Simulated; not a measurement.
# Lu2Al2F8O4, PBEsol: a self-consistent calculation at fixed positions

Program: an electronic-structure code (development build), plane waves with its own PAW datasets. The cell is a known structure type with other elements put in, at an estimated volume, with no exact symmetry. It was generated, and needn't be a real material.

## Input

Lengths are in Å, energies in eV and positions fractional. Keys for the starting density, mixing and convergence are left out.

```yaml
crystal:
  lattice:
    - [5.21604574, 0.05339498, 0.02933997]
    - [-2.39842147, 6.53292474, 0.05353361]
    - [-0.6019299, -1.62569955, 6.90922209]
  atoms:
    - { symbol: Lu, position: [0.348952, 0.389997, 0.230285] }
    - { symbol: Lu, position: [0.631827, 0.614548, 0.766904] }
    - { symbol: Al, position: [0.990718, 0.828197, 0.336367] }
    - { symbol: Al, position: [0.002743, 0.165574, 0.668416] }
    - { symbol: F, position: [0.240587, 0.683181, 0.295328] }
    - { symbol: F, position: [0.786776, 0.316438, 0.708739] }
    - { symbol: F, position: [0.209437, 0.022981, 0.210648] }
    - { symbol: F, position: [0.802795, 0.980637, 0.788294] }
    - { symbol: F, position: [0.728536, 0.67612, 0.114984] }
    - { symbol: F, position: [0.274644, 0.340829, 0.884402] }
    - { symbol: F, position: [0.237033, 0.379626, 0.546618] }
    - { symbol: F, position: [0.745597, 0.630338, 0.45322] }
    - { symbol: O, position: [0.799883, 0.253402, 0.154446] }
    - { symbol: O, position: [0.213134, 0.750758, 0.841815] }
    - { symbol: O, position: [0.215189, 0.993144, 0.586228] }
    - { symbol: O, position: [0.787191, 0.011985, 0.415094] }
kpoints:
  mp_grid: { grid: [4, 3, 3], shift: [0.0, 0.0, 0.5] }
magnetization:
  spin_polarized: false
scf:
  occupations: { method: fermi_dirac }
  lower_state_search: "off"
hamiltonian:
  pseudopotentials: { kind: paw }
  xc: pbesol
basis:
  ecutwfc: 420
```

## Result

- Free energy: -38926.2223 eV per cell, -2432.8889 eV per atom (its zero depends on the PAW datasets)
- Energy extrapolated to zero smearing: -38925.9974 eV per cell
- Valence electrons: 136
- k-points at the start of the run: 19
- Spin: not polarised

Electrons near each atom are the smooth valence density's integral over a sphere (radii in Å: Lu 1.40, Al 1.40, F 0.96, O 0.95). The spheres may overlap, only waves up to 11 Å⁻¹ are summed, and the values aren't ionic charges.

| Atom | Electrons |
|---|---|
| Lu 1 | 22.52 |
| Lu 2 | 22.48 |
| Al 3 | 3.38 |
| Al 4 | 3.86 |
| F 5 | 6.71 |
| F 6 | 6.73 |
| F 7 | 6.70 |
| F 8 | 6.73 |
| F 9 | 6.71 |
| F 10 | 6.71 |
| F 11 | 6.71 |
| F 12 | 6.73 |
| O 13 | 5.22 |
| O 14 | 5.22 |
| O 15 | 5.46 |
| O 16 | 5.45 |

Long-wave Fourier components of the smooth valence density, as its integral over the cell times exp(-iG·r), in electrons:

| h k l | d, Å | Re | Im |
|---|---|---|---|
| 0 0 1 | 6.929 | -3.49 | 0.26 |
| 0 1 0 | 6.399 | -28.6 | 0.79 |
| 0 1 -1 | 5.314 | 9.18 | -0.47 |
| 1 0 0 | 4.858 | -14.0 | -1.95 |
| 1 -1 0 | 4.774 | 46.8 | 5.59 |
| 1 0 -1 | 4.296 | 23.1 | 0.30 |
| 0 1 1 | 4.261 | -18.7 | -0.25 |
| 1 -1 1 | 3.956 | 1.75 | -0.08 |
| 1 -1 -1 | 3.907 | 1.92 | -0.29 |
| 1 0 1 | 3.721 | -32.8 | -0.84 |
| 0 0 2 | 3.464 | -44.8 | -0.58 |
| 0 1 -2 | 3.370 | 32.9 | -0.21 |
| 1 1 0 | 3.339 | 5.45 | -1.09 |
| 1 1 -1 | 3.303 | -25.5 | -1.39 |

This state isn't known to be the ground state.
